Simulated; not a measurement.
# Mo6NaAs8, PBE: a self-consistent calculation at fixed positions

Program: an electronic-structure code (development build), plane waves with its own PAW datasets. The cell is a known structure type with other elements put in, then strained and with its atoms displaced. It was generated, and needn't be a real material.

## Input

Lengths are in Å, energies in eV and positions fractional. Keys for the starting density, mixing and convergence are left out.

```yaml
crystal:
  lattice:
    - [4.566558, 2.566936, 3.798685]
    - [-4.603064, 2.660908, 3.776934]
    - [0.063128, -4.955826, 3.595344]
  atoms:
    - { symbol: Mo, position: [0.417966, 0.539571, 0.216258] }
    - { symbol: Mo, position: [0.222917, 0.412401, 0.532295] }
    - { symbol: Mo, position: [0.549289, 0.22833, 0.470909] }
    - { symbol: Mo, position: [0.587818, 0.434781, 0.785312] }
    - { symbol: Mo, position: [0.754353, 0.603699, 0.450127] }
    - { symbol: Mo, position: [0.395647, 0.765215, 0.613383] }
    - { symbol: Na, position: [0.016203, 0.004182, 0.04098] }
    - { symbol: As, position: [0.754101, 0.386216, 0.107514] }
    - { symbol: As, position: [0.134883, 0.762124, 0.391827] }
    - { symbol: As, position: [0.392957, 0.076037, 0.769977] }
    - { symbol: As, position: [0.249701, 0.606061, 0.869588] }
    - { symbol: As, position: [0.878081, 0.242438, 0.650914] }
    - { symbol: As, position: [0.618734, 0.866042, 0.246417] }
    - { symbol: As, position: [0.19563, 0.224249, 0.227645] }
    - { symbol: As, position: [0.763261, 0.755742, 0.7641] }
kpoints:
  mp_grid: { grid: [3, 3, 3], shift: [0.0, 0.0, 0.0] }
magnetization:
  spin_polarized: false
scf:
  occupations: { method: fermi_dirac, width: 0.0191 }
  lower_state_search: "off"
hamiltonian:
  pseudopotentials: { kind: paw }
  xc: pbe
basis:
  ecutwfc: 420
```

## Result

- Free energy: -70063.1295 eV per cell, -4670.8753 eV per atom (its zero depends on the PAW datasets)
- Energy extrapolated to zero smearing: -70063.1232 eV per cell
- Valence electrons: 213
- k-points at the start of the run: 14
- Spin: not polarised

Electrons near each atom are the smooth valence density's integral over a sphere (radii in Å: Mo 1.40, Na 1.40, As 1.40). The spheres may overlap, only waves up to 11 Å⁻¹ are summed, and the values aren't ionic charges.

| Atom | Electrons |
|---|---|
| Mo 1 | 13.32 |
| Mo 2 | 13.47 |
| Mo 3 | 13.35 |
| Mo 4 | 13.60 |
| Mo 5 | 13.43 |
| Mo 6 | 13.85 |
| Na 7 | 8.69 |
| As 8 | 14.47 |
| As 9 | 14.60 |
| As 10 | 14.58 |
| As 11 | 14.99 |
| As 12 | 14.38 |
| As 13 | 14.37 |
| As 14 | 14.45 |
| As 15 | 14.61 |

Long-wave Fourier components of the smooth valence density, as its integral over the cell times exp(-iG·r), in electrons:

| h k l | d, Å | Re | Im |
|---|---|---|---|
| 0 1 0 | 6.522 | -27.5 | 2.59 |
| 1 0 0 | 6.468 | -27.4 | -3.29 |
| 0 0 1 | 6.120 | -24.5 | 6.12 |
| 1 1 0 | 4.601 | 9.07 | -7.50 |
| 1 -1 0 | 4.584 | 6.73 | 1.26 |
| 1 0 1 | 4.516 | 1.29 | -3.50 |
| 0 1 1 | 4.468 | 3.11 | -4.03 |
| 0 1 -1 | 4.457 | 6.18 | -3.07 |
| 1 0 -1 | 4.378 | 9.91 | 9.99 |
| 1 1 1 | 3.720 | 11.1 | -3.65 |
| 1 -1 1 | 3.705 | 15.3 | -12.7 |
| 1 1 -1 | 3.636 | 11.7 | -8.52 |
| 1 -1 -1 | 3.634 | 7.30 | 14.6 |
| 0 2 0 | 3.261 | -23.0 | 0.65 |

This state isn't known to be the ground state.
